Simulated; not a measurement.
# Au2Tl2Cl8, a composed functional: a self-consistent calculation at fixed positions

Program: an electronic-structure code (development build), plane waves with its own PAW datasets. The cell is strained, with displaced atoms. It was generated, and needn't be a real material.

## Input

Lengths are in Å, energies in eV and positions fractional. Keys for the starting density, mixing and convergence are left out.

```yaml
crystal:
  lattice:
    - [-0.09603, 5.835744, -0.063536]
    - [6.354695, -3.019243, 0.03183]
    - [2.079572, 0.069826, -9.773852]
  atoms:
    - { symbol: Au, position: [0.989534, 0.508366, 0.483562] }
    - { symbol: Au, position: [0.533696, 0.504665, 0.007895] }
    - { symbol: Tl, position: [0.261019, 0.030849, 0.748586] }
    - { symbol: Tl, position: [0.823297, 0.004775, 0.258191] }
    - { symbol: Cl, position: [0.810164, 0.110901, 0.576591] }
    - { symbol: Cl, position: [0.701451, 0.898112, 0.911011] }
    - { symbol: Cl, position: [0.184625, 0.874077, 0.427176] }
    - { symbol: Cl, position: [0.361185, 0.128963, 0.075386] }
    - { symbol: Cl, position: [0.72903, 0.55982, 0.631502] }
    - { symbol: Cl, position: [0.222501, 0.421302, 0.85055] }
    - { symbol: Cl, position: [0.241111, 0.485008, 0.375457] }
    - { symbol: Cl, position: [0.778557, 0.508633, 0.16597] }
kpoints:
  mp_grid: { grid: [4, 3, 2], shift: [0.0, 0.0, 0.5] }
magnetization:
  spin_polarized: false
scf:
  occupations: { method: gaussian, width: 0.025 }
  lower_state_search: "off"
hamiltonian:
  pseudopotentials: { kind: paw }
  xc: { exchange: r2scan, correlation: pbesol }
basis:
  ecutwfc: 500
```

## Result

- Free energy: -57998.8538 eV per cell, -4833.2378 eV per atom (its zero depends on the PAW datasets)
- Energy extrapolated to zero smearing: -57998.8538 eV per cell
- Valence electrons: 120
- k-points at the start of the run: 12
- Spin: not polarised

Electrons near each atom are the smooth valence density's integral over a sphere (radii in Å: Au 1.40, Tl 1.40, Cl 1.28). The spheres may overlap, only waves up to 11 Å⁻¹ are summed, and the values aren't ionic charges.

| Atom | Electrons |
|---|---|
| Au 1 | 18.49 |
| Au 2 | 17.95 |
| Tl 3 | 11.09 |
| Tl 4 | 11.09 |
| Cl 5 | 6.16 |
| Cl 6 | 6.16 |
| Cl 7 | 6.27 |
| Cl 8 | 6.21 |
| Cl 9 | 6.29 |
| Cl 10 | 6.22 |
| Cl 11 | 6.93 |
| Cl 12 | 6.38 |

Long-wave Fourier components of the smooth valence density, as its integral over the cell times exp(-iG·r), in electrons:

| h k l | d, Å | Re | Im |
|---|---|---|---|
| 0 0 1 | 9.772 | -2.87 | -2.17 |
| 0 1 0 | 6.165 | -16.8 | -2.25 |
| 0 1 1 | 5.787 | 3.18 | 0.06 |
| 1 -1 0 | 5.348 | 8.10 | -5.27 |
| 1 0 0 | 5.200 | 4.65 | 4.44 |
| 0 0 2 | 4.886 | 18.0 | 3.20 |
| 1 -1 -1 | 4.838 | 26.9 | -4.62 |
| 1 0 1 | 4.809 | -26.3 | -3.74 |
| 0 1 -1 | 4.784 | -1.03 | -7.65 |
| 1 -1 1 | 4.558 | 40.1 | 0.36 |
| 1 0 -1 | 4.399 | -46.0 | 7.83 |
| 0 1 2 | 4.290 | -41.0 | 2.65 |
| 1 0 2 | 3.768 | 12.6 | 9.78 |
| 1 -1 -2 | 3.741 | 12.4 | 0.41 |

This state isn't known to be the ground state.
